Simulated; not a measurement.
# Ag2InLa, r2SCAN0: a self-consistent calculation at fixed positions

Program: an electronic-structure code (development build), plane waves with its own PAW datasets. The cell is strained, with displaced atoms. It was generated, and needn't be a real material.

## Input

Lengths are in Å, energies in eV and positions fractional. Keys for the starting density, mixing and convergence are left out.

```yaml
crystal:
  lattice:
    - [-0.056548, 3.600204, 3.608401]
    - [3.502683, 0.023175, 3.528679]
    - [3.60236, 3.620158, -0.076502]
  atoms:
    - { symbol: Ag, position: [0.231499, 0.23962, 0.269841] }
    - { symbol: Ag, position: [0.731377, 0.778832, 0.736497] }
    - { symbol: In, position: [0.01394, 0.998555, 0.990374] }
    - { symbol: La, position: [0.500274, 0.481164, 0.519233] }
kpoints:
  mp_grid: { grid: [3, 3, 3], shift: [0, 0, 0] }
magnetization:
  spin_polarized: false
scf:
  occupations: { method: fermi_dirac }
hamiltonian:
  pseudopotentials: { kind: paw }
  xc: r2scan0
basis:
  ecutwfc: 500
```

## Result

The hybrid ran on the mesh above. Its free energy and density were then corrected to a 4×5×4 mesh, by adding the change that an r2SCAN run showed between the two meshes.

- Free energy: -27084.5276 eV per cell, -6771.1319 eV per atom (its zero depends on the PAW datasets)
- Valence electrons: 62
- k-points at the start of the run: 14
- Spin: not polarised

Electrons near each atom are the smooth valence density's integral over a sphere (radii in Å: Ag 1.40, In 1.40, La 1.40). The spheres may overlap, only waves up to 11 Å⁻¹ are summed, and the values aren't ionic charges.

| Atom | Electrons |
|---|---|
| Ag 1 | 18.14 |
| Ag 2 | 18.15 |
| In 3 | 11.44 |
| La 4 | 8.18 |

Long-wave Fourier components of the smooth valence density, as the integral over the cell of the density times exp(-iG·r), in electrons:

| h k l | d, Å | Re | Im |
|---|---|---|---|
| 0 0 1 | 4.227 | 0.25 | 1.40 |
| 1 0 0 | 4.195 | 3.40 | -0.83 |
| 1 1 1 | 4.108 | 2.93 | -0.17 |
| 0 1 0 | 4.073 | 7.24 | -0.84 |
| 1 1 0 | 3.604 | -14.3 | -1.74 |
| 1 0 1 | 3.598 | -14.3 | -3.61 |
| 0 1 1 | 3.578 | -14.4 | 2.80 |
| 1 0 -1 | 2.596 | 31.5 | 2.43 |
| 1 1 2 | 2.553 | 31.3 | 0.34 |
| 2 1 1 | 2.548 | 31.0 | 2.74 |
| 0 1 -1 | 2.545 | 30.6 | -0.50 |
| 1 -1 0 | 2.522 | 30.3 | 2.86 |
| 1 2 1 | 2.486 | 30.3 | -0.17 |
| 1 1 -1 | 2.200 | 7.66 | -0.88 |

This state isn't known to be the ground state.
